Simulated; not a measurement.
# PrLiCs2Br6, PBE +U: a self-consistent calculation at fixed positions

Program: an electronic-structure code (development build), plane waves with its own PAW datasets. The cell is a known structure type with other elements put in, at an estimated volume. It was generated, and needn't be a real material.

## Input

Lengths are in Å, energies in eV and positions fractional. Keys for the starting density, mixing and convergence are left out.

```yaml
crystal:
  lattice:
    - [0.0, 5.56340158, 5.56340158]
    - [5.56340158, 0.0, 5.56340158]
    - [5.56340158, 5.56340158, 0.0]
  atoms:
    - { symbol: Pr, position: [0.0, 0.0, 0.0], spin: 2.0 }
    - { symbol: Li, position: [0.5, 0.5, 0.5] }
    - { symbol: Cs, position: [0.25, 0.25, 0.25] }
    - { symbol: Cs, position: [0.75, 0.75, 0.75] }
    - { symbol: Br, position: [0.735467453, 0.264532547, 0.264532547] }
    - { symbol: Br, position: [0.264532547, 0.735467453, 0.735467453] }
    - { symbol: Br, position: [0.264532547, 0.735467453, 0.264532547] }
    - { symbol: Br, position: [0.735467453, 0.264532547, 0.735467453] }
    - { symbol: Br, position: [0.264532547, 0.264532547, 0.735467453] }
    - { symbol: Br, position: [0.735467453, 0.735467453, 0.264532547] }
kpoints:
  mp_grid: { grid: [3, 3, 3], shift: [0.0, 0.0, 0.0] }
magnetization:
  spin_polarized: true
scf:
  occupations: { method: fermi_dirac, width: 0.0659 }
hamiltonian:
  pseudopotentials: { kind: paw }
  xc: pbe
  hubbard:
    sites: [{ species: Pr, l: f, u_eff: 3.52 }]
    projectors: all-electron-ortho-atomic
basis:
  ecutwfc: 420
```

## Result

- Free energy: -35197.3612 eV per cell, -3519.7361 eV per atom (its zero depends on the PAW datasets)
- Energy extrapolated to zero smearing: -35197.3612 eV per cell
- Valence electrons: 76
- k-points at the start of the run: 14 (the crystal's symmetry wasn't imposed)
- Spin: collinear
- Total spin moment of the cell: about 2.0 μB

Electrons near each atom are the smooth valence density's integral over a sphere (radii in Å: Pr 1.40, Li 1.40, Cs 1.40, Br 1.40). The spheres may overlap, only waves up to 11 Å⁻¹ are summed, and the values aren't ionic charges. The spin moments are the program's own, from other spheres that don't overlap.

| Atom | Electrons | Spin moment, μB |
|---|---|---|
| Pr 1 | 10.26 | 1.99 |
| Li 2 | 2.72 | 0.00 |
| Cs 3 | 6.68 | 0.00 |
| Cs 4 | 6.68 | 0.00 |
| Br 5 | 6.11 | -0.01 |
| Br 6 | 6.11 | -0.01 |
| Br 7 | 6.11 | -0.01 |
| Br 8 | 6.11 | -0.01 |
| Br 9 | 6.11 | -0.01 |
| Br 10 | 6.11 | -0.01 |

Eigenvalues of the Hubbard occupation matrices (spin up; spin down):

- Pr 1 4f: 0.00 0.01 0.03 0.04 0.04 0.99 0.99; 0.00 0.01 0.01 0.01 0.03 0.03 0.03

Long-wave Fourier components of the smooth valence density, as its integral over the cell times exp(-iG·r), in electrons:

| h k l | d, Å | Re | Im |
|---|---|---|---|
| 0 1 0 | 6.424 | 4.57 | 0.00 |
| 1 0 0 | 6.424 | 4.57 | 0.00 |
| 1 1 1 | 6.424 | 4.57 | 0.00 |
| 0 0 1 | 6.424 | 4.57 | 0.00 |
| 0 1 1 | 5.563 | 10.7 | 0.00 |
| 1 0 1 | 5.563 | 10.7 | 0.00 |
| 1 1 0 | 5.563 | 10.7 | 0.00 |
| 1 1 2 | 3.934 | 10.4 | 0.00 |
| 1 2 1 | 3.934 | 10.4 | 0.00 |
| 1 -1 0 | 3.934 | 10.4 | 0.00 |
| 2 1 1 | 3.934 | 10.4 | 0.00 |
| 0 1 -1 | 3.934 | 10.4 | 0.00 |
| 1 0 -1 | 3.934 | 10.4 | 0.00 |
| 2 2 1 | 3.355 | 5.10 | 0.00 |

This state isn't known to be the ground state. An open f shell has many self-consistent states, and a run often ends in a higher one.
